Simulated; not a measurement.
# NiF6Pt, PBE: a self-consistent calculation at fixed positions

Program: an electronic-structure code (development build), plane waves with its own PAW datasets. The cell is a slab in vacuum. It was generated, and needn't be a real material.

## Input

Lengths are in Å, energies in eV and positions fractional. Keys for the starting density, mixing and convergence are left out.

```yaml
crystal:
  lattice:
    - [4.848681, 0.0, 0.0]
    - [-2.424467, 4.249066, 0.0]
    - [0.0, 0.0, 15.005771]
  atoms:
    - { symbol: Ni, position: [0.197604, 0.796796, 0.260976] }
    - { symbol: F, position: [0.194835, 0.163041, 0.038564] }
    - { symbol: F, position: [0.835142, 0.417197, 0.03777] }
    - { symbol: F, position: [0.586279, 0.797782, 0.037125] }
    - { symbol: F, position: [0.538448, 0.094747, 0.185374] }
    - { symbol: F, position: [0.892566, 0.829259, 0.186419] }
    - { symbol: F, position: [0.153911, 0.456528, 0.186712] }
    - { symbol: Pt, position: [0.86863, 0.129279, 0.111984] }
kpoints:
  mp_grid: { grid: [4, 4, 1], shift: [0.0, 0.5, 0.0] }
magnetization:
  spin_polarized: false
scf:
  occupations: { method: fermi_dirac }
  lower_state_search: "off"
hamiltonian:
  pseudopotentials: { kind: paw }
  xc: pbe
basis:
  ecutwfc: 420
```

## Result

- Free energy: -23203.7023 eV per cell, -2900.4628 eV per atom (its zero depends on the PAW datasets)
- Energy extrapolated to zero smearing: -23203.5251 eV per cell
- Valence electrons: 78
- k-points at the start of the run: 8
- Spin: not polarised

Electrons near each atom are the smooth valence density's integral over a sphere (radii in Å: Ni 1.38, F 0.96, Pt 1.40). The spheres may overlap, only waves up to 11 Å⁻¹ are summed, and the values aren't ionic charges.

| Atom | Electrons |
|---|---|
| Ni 1 | 17.47 |
| F 2 | 6.67 |
| F 3 | 6.67 |
| F 4 | 6.66 |
| F 5 | 6.77 |
| F 6 | 6.76 |
| F 7 | 6.77 |
| Pt 8 | 18.11 |

Long-wave Fourier components of the smooth valence density, as its integral over the cell times exp(-iG·r), in electrons:

| h k l | d, Å | Re | Im |
|---|---|---|---|
| 0 0 1 | 15.006 | 40.7 | -52.9 |
| 0 0 2 | 7.503 | -10.1 | -37.5 |
| 0 0 3 | 5.002 | -7.60 | -2.32 |
| 0 1 0 | 4.249 | 15.4 | 2.79 |
| 1 -1 0 | 4.212 | -13.2 | 7.36 |
| 1 0 0 | 4.211 | 16.2 | -1.72 |
| 0 1 1 | 4.088 | 15.0 | -22.4 |
| 0 1 -1 | 4.088 | -0.87 | 1.57 |
| 1 -1 1 | 4.055 | 2.60 | 26.7 |
| 1 -1 -1 | 4.055 | 0.22 | -1.52 |
| 1 0 1 | 4.055 | -0.06 | -1.77 |
| 1 0 -1 | 4.055 | 14.4 | 23.6 |
| 0 0 4 | 3.751 | 12.3 | -4.56 |
| 0 1 2 | 3.697 | -16.2 | -26.7 |

This state isn't known to be the ground state.
